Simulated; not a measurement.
# Cm4As4, PBE: a self-consistent calculation at fixed positions

Program: an electronic-structure code (development build), plane waves with its own PAW datasets. The cell is strained, with displaced atoms. It was generated, and needn't be a real material.

## Input

Lengths are in Å, energies in eV and positions fractional. Keys for the starting density, mixing and convergence are left out.

```yaml
crystal:
  lattice:
    - [-3.024505, 0.095114, 2.984797]
    - [3.068304, -5.847216, 2.838368]
    - [2.995538, 5.964679, 3.146059]
  atoms:
    - { symbol: Cm, position: [0.965131, 0.239029, 0.766026] }
    - { symbol: Cm, position: [0.990775, 0.744372, 0.23663] }
    - { symbol: Cm, position: [0.491503, 0.244513, 0.254276] }
    - { symbol: Cm, position: [0.466203, 0.733877, 0.740044] }
    - { symbol: As, position: [0.016795, 0.021258, 0.008082] }
    - { symbol: As, position: [0.987011, 0.472336, 0.490768] }
    - { symbol: As, position: [0.501746, 0.000254, 0.498086] }
    - { symbol: As, position: [0.472127, 0.496142, 0.996533] }
kpoints:
  mp_grid: { grid: [4, 3, 3], shift: [0.0, 0.0, 0.0] }
magnetization:
  spin_polarized: false
scf:
  occupations: { method: fermi_dirac }
  lower_state_search: "off"
hamiltonian:
  pseudopotentials: { kind: paw }
  xc: pbe
basis:
  ecutwfc: 420
```

## Result

- Free energy: -84193.0360 eV per cell, -10524.1295 eV per atom (its zero depends on the PAW datasets)
- Energy extrapolated to zero smearing: -84191.6274 eV per cell
- Valence electrons: 132
- k-points at the start of the run: 19
- Spin: not polarised

Electrons near each atom are the smooth valence density's integral over a sphere (radii in Å: Cm 1.40, As 1.40). The spheres may overlap, only waves up to 11 Å⁻¹ are summed, and the values aren't ionic charges.

| Atom | Electrons |
|---|---|
| Cm 1 | 15.44 |
| Cm 2 | 15.39 |
| Cm 3 | 15.45 |
| Cm 4 | 15.38 |
| As 5 | 14.18 |
| As 6 | 14.12 |
| As 7 | 14.11 |
| As 8 | 14.16 |

Long-wave Fourier components of the smooth valence density, as its integral over the cell times exp(-iG·r), in electrons:

| h k l | d, Å | Re | Im |
|---|---|---|---|
| 0 0 1 | 7.000 | 1.49 | -1.43 |
| 0 1 0 | 6.815 | -0.43 | -4.66 |
| 0 1 -1 | 5.900 | 0.05 | 0.29 |
| 0 1 1 | 4.258 | -0.44 | -1.20 |
| 1 0 0 | 4.246 | 0.05 | -2.16 |
| 1 -1 0 | 3.666 | -2.61 | 3.01 |
| 1 0 1 | 3.655 | 3.28 | -5.12 |
| 0 1 -2 | 3.610 | -5.83 | -1.43 |
| 1 0 -1 | 3.606 | 3.22 | -2.42 |
| 1 1 0 | 3.544 | 4.46 | -2.22 |
| 0 2 -1 | 3.533 | -3.08 | -5.53 |
| 1 -1 1 | 3.523 | 0.15 | -2.26 |
| 0 0 2 | 3.500 | 0.50 | 0.49 |
| 0 2 0 | 3.407 | -0.21 | -3.87 |

This state isn't known to be the ground state.
